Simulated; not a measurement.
# Cu2YGe2, PBE: a self-consistent calculation at fixed positions

Program: an electronic-structure code (development build), plane waves with its own PAW datasets. The cell is a known structure type with other elements put in, at an estimated volume. It was generated, and needn't be a real material.

## Input

Lengths are in Å, energies in eV and positions fractional. Keys for the starting density, mixing and convergence are left out.

```yaml
crystal:
  lattice:
    - [0.0, 4.083596, 0.0]
    - [4.083596, 0.0, 0.0]
    - [2.041798, 2.041798, -5.283326]
  atoms:
    - { symbol: Cu, position: [0.3823, 0.3823, 0.2354] }
    - { symbol: Cu, position: [0.6177, 0.6177, 0.7646] }
    - { symbol: "Y", position: [0.0, 0.0, 0.0] }
    - { symbol: Ge, position: [0.75, 0.25, 0.5] }
    - { symbol: Ge, position: [0.25, 0.75, 0.5] }
kpoints:
  mp_grid: { grid: [5, 5, 4], shift: [0.0, 0.0, 0.5] }
magnetization:
  spin_polarized: false
scf:
  occupations: { method: gaussian, width: 0.011 }
  lower_state_search: "off"
hamiltonian:
  pseudopotentials: { kind: paw }
  xc: pbe
basis:
  ecutwfc: 420
```

## Result

- Free energy: -25690.7809 eV per cell, -5138.1562 eV per atom (its zero depends on the PAW datasets)
- Energy extrapolated to zero smearing: -25690.7807 eV per cell
- Valence electrons: 77
- k-points at the start of the run: 30
- Spin: not polarised

Electrons near each atom are the smooth valence density's integral over a sphere (radii in Å: Cu 1.40, Y 1.40, Ge 1.40). The spheres may overlap, only waves up to 11 Å⁻¹ are summed, and the values aren't ionic charges.

| Atom | Electrons |
|---|---|
| Cu 1 | 18.81 |
| Cu 2 | 18.81 |
| Y 3 | 8.86 |
| Ge 4 | 13.08 |
| Ge 5 | 13.08 |

Long-wave Fourier components of the smooth valence density, as its integral over the cell times exp(-iG·r), in electrons:

| h k l | d, Å | Re | Im |
|---|---|---|---|
| 0 0 1 | 5.283 | -12.8 | 0.00 |
| 0 1 0 | 3.809 | -17.0 | 0.00 |
| 0 1 1 | 3.809 | -17.0 | 0.00 |
| 1 0 0 | 3.809 | -17.0 | 0.00 |
| 1 0 1 | 3.809 | -17.0 | 0.00 |
| 1 1 1 | 2.888 | 14.6 | 0.00 |
| 1 -1 0 | 2.888 | 14.6 | 0.00 |
| 0 1 2 | 2.667 | 21.1 | 0.00 |
| 0 1 -1 | 2.667 | 21.1 | 0.00 |
| 1 0 2 | 2.667 | 21.1 | 0.00 |
| 1 0 -1 | 2.667 | 21.1 | 0.00 |
| 0 0 2 | 2.642 | -4.57 | 0.00 |
| 1 1 0 | 2.534 | 24.0 | 0.00 |
| 1 1 2 | 2.534 | 24.0 | 0.00 |

This state isn't known to be the ground state.
